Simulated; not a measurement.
# Cd2F2O2H2, a composed functional: a self-consistent calculation at fixed positions

Program: an electronic-structure code (development build), plane waves with its own PAW datasets. The cell is a known structure type with other elements put in, at an estimated volume, with no exact symmetry. It was generated, and needn't be a real material.

## Input

Lengths are in Å, energies in eV and positions fractional. Keys for the starting density, mixing and convergence are left out.

```yaml
crystal:
  lattice:
    - [1.65697768, 2.87946344, 0.06924324]
    - [-1.628638, 2.86310241, 0.05952397]
    - [0.02727369, 0.20860959, 9.39532927]
  atoms:
    - { symbol: Cd, position: [0.359811, 0.317227, 0.995771] }
    - { symbol: Cd, position: [0.629543, 0.683128, 0.500752] }
    - { symbol: F, position: [0.336944, 0.340151, 0.337504] }
    - { symbol: F, position: [0.635162, 0.696014, 0.838759] }
    - { symbol: O, position: [0.0273, 0.985093, 0.096134] }
    - { symbol: O, position: [0.0145, 0.033768, 0.603784] }
    - { symbol: H, position: [0.991025, 0.057419, 0.995524] }
    - { symbol: H, position: [0.012907, 0.984001, 0.506301] }
kpoints:
  mp_grid: { grid: [6, 6, 2], shift: [0.5, 0.5, 0.5] }
magnetization:
  spin_polarized: false
scf:
  occupations: { method: fermi_dirac }
  lower_state_search: "off"
hamiltonian:
  pseudopotentials: { kind: paw }
  xc: { exchange: { rpw86: 0.24, pbe: 0.76 }, correlation: pbe }
basis:
  ecutwfc: 420
```

## Result

- Free energy: -19316.4360 eV per cell, -2414.5545 eV per atom (its zero depends on the PAW datasets)
- Energy extrapolated to zero smearing: -19316.4360 eV per cell
- Valence electrons: 68
- k-points at the start of the run: 36
- Spin: not polarised

Electrons near each atom are the smooth valence density's integral over a sphere (radii in Å: Cd 1.40, F 0.96, O 0.95, H 0.66). The spheres may overlap, only waves up to 11 Å⁻¹ are summed, and the values aren't ionic charges.

| Atom | Electrons |
|---|---|
| Cd 1 | 19.03 |
| Cd 2 | 19.06 |
| F 3 | 6.62 |
| F 4 | 6.64 |
| O 5 | 5.87 |
| O 6 | 5.91 |
| H 7 | 1.18 |
| H 8 | 1.25 |

Long-wave Fourier components of the smooth valence density, as its integral over the cell times exp(-iG·r), in electrons:

| h k l | d, Å | Re | Im |
|---|---|---|---|
| 0 0 1 | 9.388 | 0.21 | 0.85 |
| 0 0 2 | 4.694 | 32.0 | 1.88 |
| 0 0 3 | 3.129 | 0.62 | 1.35 |
| 1 1 0 | 2.869 | -6.27 | -2.01 |
| 1 0 0 | 2.863 | -13.9 | -2.28 |
| 0 1 0 | 2.839 | -5.69 | -0.10 |
| 1 1 1 | 2.779 | 7.56 | 18.6 |
| 1 0 1 | 2.760 | -6.78 | -15.5 |
| 0 1 1 | 2.731 | -6.24 | -16.4 |
| 1 0 -1 | 2.718 | 7.32 | -14.0 |
| 1 1 -1 | 2.710 | -8.72 | 18.8 |
| 0 1 -1 | 2.705 | 7.52 | -18.1 |
| 1 1 2 | 2.498 | -6.51 | -12.6 |
| 1 0 2 | 2.474 | -9.52 | -13.3 |

This state isn't known to be the ground state.
